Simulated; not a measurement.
# Ho2Nb2O8, a composed functional: a self-consistent calculation at fixed positions

Program: an electronic-structure code (development build), plane waves with its own PAW datasets. The cell is strained, with displaced atoms. It was generated, and needn't be a real material.

## Input

Lengths are in Å, energies in eV and positions fractional. Keys for the starting density, mixing and convergence are left out.

```yaml
crystal:
  lattice:
    - [-0.352179, -0.022429, 4.925998]
    - [5.122426, 0.059926, 0.039568]
    - [2.447042, 5.401267, 2.46343]
  atoms:
    - { symbol: Ho, position: [0.870761, 0.144959, 0.245764] }
    - { symbol: Ho, position: [0.117937, 0.868194, 0.756565] }
    - { symbol: Nb, position: [0.345714, 0.613753, 0.278074] }
    - { symbol: Nb, position: [0.652091, 0.383057, 0.711472] }
    - { symbol: O, position: [0.464295, 0.270347, 0.451029] }
    - { symbol: O, position: [0.078797, 0.775595, 0.438396] }
    - { symbol: O, position: [0.52342, 0.718609, 0.544452] }
    - { symbol: O, position: [0.934118, 0.208641, 0.564234] }
    - { symbol: O, position: [0.775947, 0.443765, 0.924874] }
    - { symbol: O, position: [0.274363, 0.118411, 0.929046] }
    - { symbol: O, position: [0.212971, 0.538688, 0.070092] }
    - { symbol: O, position: [0.692987, 0.891951, 0.074203] }
kpoints:
  mp_grid: { grid: [4, 4, 4], shift: [0.5, 0.5, 0.5] }
magnetization:
  spin_polarized: false
scf:
  occupations: { method: fermi_dirac, width: 0.098 }
  lower_state_search: "off"
hamiltonian:
  pseudopotentials: { kind: paw }
  xc: { exchange: { b88: 0.65, slater: 0.35 }, correlation: pbe }
basis:
  ecutwfc: 420
```

## Result

- Free energy: -35986.4819 eV per cell, -2998.8735 eV per atom (its zero depends on the PAW datasets)
- Energy extrapolated to zero smearing: -35985.7587 eV per cell
- Valence electrons: 116
- k-points at the start of the run: 32
- Spin: not polarised

Electrons near each atom are the smooth valence density's integral over a sphere (radii in Å: Ho 1.40, Nb 1.40, O 0.95). The spheres may overlap, only waves up to 11 Å⁻¹ are summed, and the values aren't ionic charges.

| Atom | Electrons |
|---|---|
| Ho 1 | 19.18 |
| Ho 2 | 19.17 |
| Nb 3 | 12.64 |
| Nb 4 | 12.44 |
| O 5 | 5.78 |
| O 6 | 5.82 |
| O 7 | 5.76 |
| O 8 | 5.82 |
| O 9 | 5.82 |
| O 10 | 5.74 |
| O 11 | 5.82 |
| O 12 | 5.78 |

Long-wave Fourier components of the smooth valence density, as the integral over the cell of the density times exp(-iG·r), in electrons:

| h k l | d, Å | Re | Im |
|---|---|---|---|
| 0 0 1 | 5.381 | -3.89 | -0.16 |
| 0 1 1 | 4.658 | -6.78 | 0.86 |
| 0 1 0 | 4.577 | 6.14 | -1.82 |
| 1 0 0 | 4.494 | 11.8 | -0.26 |
| 1 0 1 | 4.468 | 9.84 | 1.26 |
| 1 -1 0 | 3.666 | -3.51 | 0.78 |
| 1 1 1 | 3.440 | -0.52 | 0.56 |
| 1 -1 -1 | 3.061 | -42.7 | -2.04 |
| 1 -1 1 | 2.999 | 40.1 | 3.19 |
| 0 1 2 | 2.968 | -8.74 | 0.80 |
| 1 1 2 | 2.912 | -38.3 | -0.11 |
| 1 0 -1 | 2.911 | -3.43 | -1.26 |
| 0 1 -1 | 2.906 | 7.99 | -1.18 |
| 1 0 2 | 2.890 | -5.02 | -0.40 |

This state isn't known to be the ground state. Spin polarisation was switched off, and a magnetic state may lie much lower.
